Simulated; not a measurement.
# Si4Nb4Ir4, PBE: a self-consistent calculation at fixed positions

Program: an electronic-structure code (development build), plane waves with its own PAW datasets. The cell is strained, with displaced atoms. It was generated, and needn't be a real material.

## Input

Lengths are in Å, energies in eV and positions fractional. Keys for the starting density, mixing and convergence are left out.

```yaml
crystal:
  lattice:
    - [6.542563, 0.007421, -0.108336]
    - [0.004392, 3.829372, 0.09553]
    - [-0.122937, 0.18319, 7.335614]
  atoms:
    - { symbol: Si, position: [0.70665, 0.2739, 0.376031] }
    - { symbol: Si, position: [0.773059, 0.750386, 0.873067] }
    - { symbol: Si, position: [0.240179, 0.268058, 0.123358] }
    - { symbol: Si, position: [0.291268, 0.739442, 0.617841] }
    - { symbol: Nb, position: [0.98162, 0.251894, 0.668853] }
    - { symbol: Nb, position: [0.517612, 0.720506, 0.164024] }
    - { symbol: Nb, position: [0.470838, 0.260025, 0.838689] }
    - { symbol: Nb, position: [0.046979, 0.793086, 0.31686] }
    - { symbol: Ir, position: [0.348992, 0.257066, 0.424482] }
    - { symbol: Ir, position: [0.15254, 0.762128, 0.922132] }
    - { symbol: Ir, position: [0.861143, 0.210508, 0.063643] }
    - { symbol: Ir, position: [0.630632, 0.742799, 0.585815] }
kpoints:
  mp_grid: { grid: [3, 5, 3], shift: [0.5, 0.0, 0.0] }
magnetization:
  spin_polarized: false
scf:
  occupations: { method: fermi_dirac }
  lower_state_search: "off"
hamiltonian:
  pseudopotentials: { kind: paw }
  xc: pbe
basis:
  ecutwfc: 420
```

## Result

- Free energy: -68502.2700 eV per cell, -5708.5225 eV per atom (its zero depends on the PAW datasets)
- Energy extrapolated to zero smearing: -68502.1949 eV per cell
- Valence electrons: 136
- k-points at the start of the run: 23
- Spin: not polarised

Electrons near each atom are the smooth valence density's integral over a sphere (radii in Å: Si 1.40, Nb 1.40, Ir 1.40). The spheres may overlap, only waves up to 11 Å⁻¹ are summed, and the values aren't ionic charges.

| Atom | Electrons |
|---|---|
| Si 1 | 3.90 |
| Si 2 | 4.21 |
| Si 3 | 4.30 |
| Si 4 | 4.34 |
| Nb 5 | 11.23 |
| Nb 6 | 11.39 |
| Nb 7 | 11.37 |
| Nb 8 | 11.31 |
| Ir 9 | 16.44 |
| Ir 10 | 16.28 |
| Ir 11 | 16.23 |
| Ir 12 | 16.39 |

Long-wave Fourier components of the smooth valence density, as the integral over the cell of the density times exp(-iG·r), in electrons:

| h k l | d, Å | Re | Im |
|---|---|---|---|
| 0 0 1 | 7.326 | 2.46 | 1.52 |
| 1 0 0 | 6.540 | -2.01 | -4.82 |
| 1 0 -1 | 4.962 | 14.9 | 1.91 |
| 1 0 1 | 4.800 | 10.3 | 0.74 |
| 0 1 0 | 3.826 | 2.25 | -0.06 |
| 0 0 2 | 3.663 | 10.1 | -0.27 |
| 0 1 1 | 3.463 | 4.54 | -0.97 |
| 0 1 -1 | 3.324 | 0.41 | 2.30 |
| 1 1 0 | 3.307 | 7.51 | -1.21 |
| 1 -1 0 | 3.297 | 5.77 | 2.81 |
| 2 0 0 | 3.270 | 12.7 | -1.29 |
| 1 0 -2 | 3.242 | -26.9 | -0.13 |
| 1 0 2 | 3.151 | 25.0 | 1.11 |
| 1 -1 -1 | 3.076 | -20.1 | 2.85 |

This state isn't known to be the ground state.
